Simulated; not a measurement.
# Si3H2Y2, a composed functional: a self-consistent calculation at fixed positions

Program: an electronic-structure code (development build), plane waves with its own PAW datasets. The cell is a known structure type with other elements put in, at an estimated volume. It was generated, and needn't be a real material.

## Input

Lengths are in Å, energies in eV and positions fractional. Keys for the starting density, mixing and convergence are left out.

```yaml
crystal:
  lattice:
    - [3.680945, 0.0, 0.0]
    - [1.840473, -7.440266, 0.0]
    - [0.0, 0.0, -3.925261]
  atoms:
    - { symbol: Si, position: [0.0, 0.0, 0.0] }
    - { symbol: H, position: [0.1048, 0.7904, 0.0] }
    - { symbol: H, position: [0.8952, 0.2096, 0.0] }
    - { symbol: Si, position: [0.2175, 0.565, 0.0] }
    - { symbol: Si, position: [0.7825, 0.435, 0.0] }
    - { symbol: "Y", position: [0.36452, 0.27096, 0.5] }
    - { symbol: "Y", position: [0.63548, 0.72904, 0.5] }
kpoints:
  mp_grid: { grid: [3, 2, 3], shift: [0, 0, 0] }
magnetization:
  spin_polarized: false
scf:
  occupations: { method: gaussian, width: 0.1637 }
hamiltonian:
  pseudopotentials: { kind: paw }
  xc: { exchange: pbe, correlation: pbe, exx: { coeff: 0.147 } }
basis:
  ecutwfc: 420
```

## Result

The hybrid ran on the mesh above. Its free energy and density were then corrected to a 5×3×5 mesh, by adding the change that a PBE run showed between the two meshes.

- Free energy: -9639.6703 eV per cell, -1377.0958 eV per atom (its zero depends on the PAW datasets)
- Valence electrons: 36
- k-points at the start of the run: 8
- Spin: not polarised

Electrons near each atom are the smooth valence density's integral over a sphere (radii in Å: Si 1.40, H 0.66, Y 1.40). The spheres may overlap, only waves up to 11 Å⁻¹ are summed, and the values aren't ionic charges.

| Atom | Electrons |
|---|---|
| Si 1 | 3.46 |
| H 2 | 0.74 |
| H 3 | 0.74 |
| Si 4 | 4.19 |
| Si 5 | 4.19 |
| Y 6 | 8.91 |
| Y 7 | 8.91 |

Long-wave Fourier components of the smooth valence density, as its integral over the cell times exp(-iG·r), in electrons:

| h k l | d, Å | Re | Im |
|---|---|---|---|
| 0 1 0 | 7.440 | -4.80 | 0.00 |
| 0 0 1 | 3.925 | -6.26 | 0.00 |
| 0 2 0 | 3.720 | -9.47 | 0.00 |
| 1 0 0 | 3.573 | -4.74 | 0.00 |
| 1 1 0 | 3.573 | -4.75 | 0.00 |
| 0 1 1 | 3.472 | 0.68 | 0.00 |
| 0 1 -1 | 3.472 | 0.68 | 0.00 |
| 1 2 0 | 2.956 | 7.89 | 0.00 |
| 1 -1 0 | 2.956 | 7.87 | 0.00 |
| 0 2 1 | 2.700 | 9.64 | 0.00 |
| 0 2 -1 | 2.700 | 9.64 | 0.00 |
| 1 0 1 | 2.642 | 7.63 | 0.00 |
| 1 0 -1 | 2.642 | 7.63 | 0.00 |
| 1 1 1 | 2.642 | 7.63 | 0.00 |

This state isn't known to be the ground state.
